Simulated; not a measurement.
# I2Ni2O8H2, a composed functional +U: a self-consistent calculation at fixed positions

Program: an electronic-structure code (development build), plane waves with its own PAW datasets. The cell is a known structure type with other elements put in, at an estimated volume. It was generated, and needn't be a real material.

## Input

Lengths are in Å, energies in eV and positions fractional. Keys for the starting density, mixing and convergence are left out.

```yaml
crystal:
  lattice:
    - [4.64714177, 0.0, 0.0]
    - [2.32357088, -5.58408293, 0.0]
    - [0.002087, 0.0, -6.29078747]
  atoms:
    - { symbol: I, position: [0.77094, 0.38992, 0.6449] }
    - { symbol: I, position: [0.16086, 0.61008, 0.1449] }
    - { symbol: Ni, position: [0.4641, 0.0024, 0.8962], spin: 2.0 }
    - { symbol: Ni, position: [0.4665, 0.9976, 0.3962], spin: 2.0 }
    - { symbol: O, position: [0.7014, 0.1132, 0.6455] }
    - { symbol: O, position: [0.8146, 0.8868, 0.1455] }
    - { symbol: O, position: [0.0416, 0.3128, 0.4301] }
    - { symbol: O, position: [0.3544, 0.6872, 0.9301] }
    - { symbol: O, position: [0.5753, 0.3174, 0.4285] }
    - { symbol: O, position: [0.8927, 0.6826, 0.9285] }
    - { symbol: O, position: [0.2081, 0.1758, 0.1468] }
    - { symbol: O, position: [0.3839, 0.8242, 0.6468] }
    - { symbol: H, position: [0.035, 0.33, 0.14] }
    - { symbol: H, position: [0.365, 0.67, 0.64] }
kpoints:
  mp_grid: { grid: [4, 3, 3], shift: [0.0, 0.5, 0.0] }
magnetization:
  spin_polarized: true
scf:
  occupations: { method: fermi_dirac }
  lower_state_search: "off"
hamiltonian:
  pseudopotentials: { kind: paw }
  xc:
    exchange: { pbe: { weight: 1.0, kappa: 1.103, mu: 0.2098 } }
    correlation: { pbesol: 1.0 }
  hubbard:
    projectors: all-electron-ortho-atomic
    sites: [{ species: Ni, l: d, u_eff: 1.22 }]
basis:
  ecutwfc: 420
```

## Result

- Free energy: -31278.4861 eV per cell, -2234.1776 eV per atom (its zero depends on the PAW datasets)
- Energy extrapolated to zero smearing: -31278.3903 eV per cell
- Valence electrons: 120
- k-points at the start of the run: 19
- Spin: collinear
- Total spin moment of the cell: about 1.6 μB

Electrons near each atom are the smooth valence density's integral over a sphere (radii in Å: I 1.40, Ni 1.38, O 0.95, H 0.66). The spheres may overlap, only waves up to 11 Å⁻¹ are summed, and the values aren't ionic charges. The spin moments are the program's own, from other spheres that don't overlap.

| Atom | Electrons | Spin moment, μB |
|---|---|---|
| I 1 | 16.31 | -0.01 |
| I 2 | 16.31 | -0.01 |
| Ni 3 | 17.46 | 1.25 |
| Ni 4 | 17.46 | 1.26 |
| O 5 | 5.74 | -0.18 |
| O 6 | 5.75 | -0.18 |
| O 7 | 5.80 | 0.02 |
| O 8 | 5.80 | 0.02 |
| O 9 | 5.79 | -0.25 |
| O 10 | 5.79 | -0.25 |
| O 11 | 5.83 | 0.03 |
| O 12 | 5.83 | 0.03 |
| H 13 | 1.09 | 0.00 |
| H 14 | 1.09 | 0.00 |

Long-wave Fourier components of the smooth valence density, as its integral over the cell times exp(-iG·r), in electrons:

| h k l | d, Å | Re | Im |
|---|---|---|---|
| 0 1 0 | 5.584 | 14.8 | 0.00 |
| 1 0 0 | 4.290 | -22.1 | -4.23 |
| 1 1 0 | 4.290 | -22.1 | -4.23 |
| 0 1 1 | 4.176 | 1.49 | 24.1 |
| 0 1 -1 | 4.176 | -1.49 | 24.1 |
| 1 0 1 | 3.545 | -7.65 | -25.7 |
| 1 1 1 | 3.545 | 7.65 | 25.7 |
| 1 0 -1 | 3.544 | 25.3 | -4.58 |
| 1 1 -1 | 3.544 | -25.3 | 4.58 |
| 0 0 2 | 3.145 | 8.65 | 2.30 |
| 1 -1 0 | 2.905 | -43.7 | -3.76 |
| 1 2 0 | 2.905 | -43.7 | -3.76 |
| 0 2 0 | 2.792 | 13.7 | 0.00 |
| 0 1 2 | 2.740 | 3.55 | 24.1 |

This state isn't known to be the ground state.
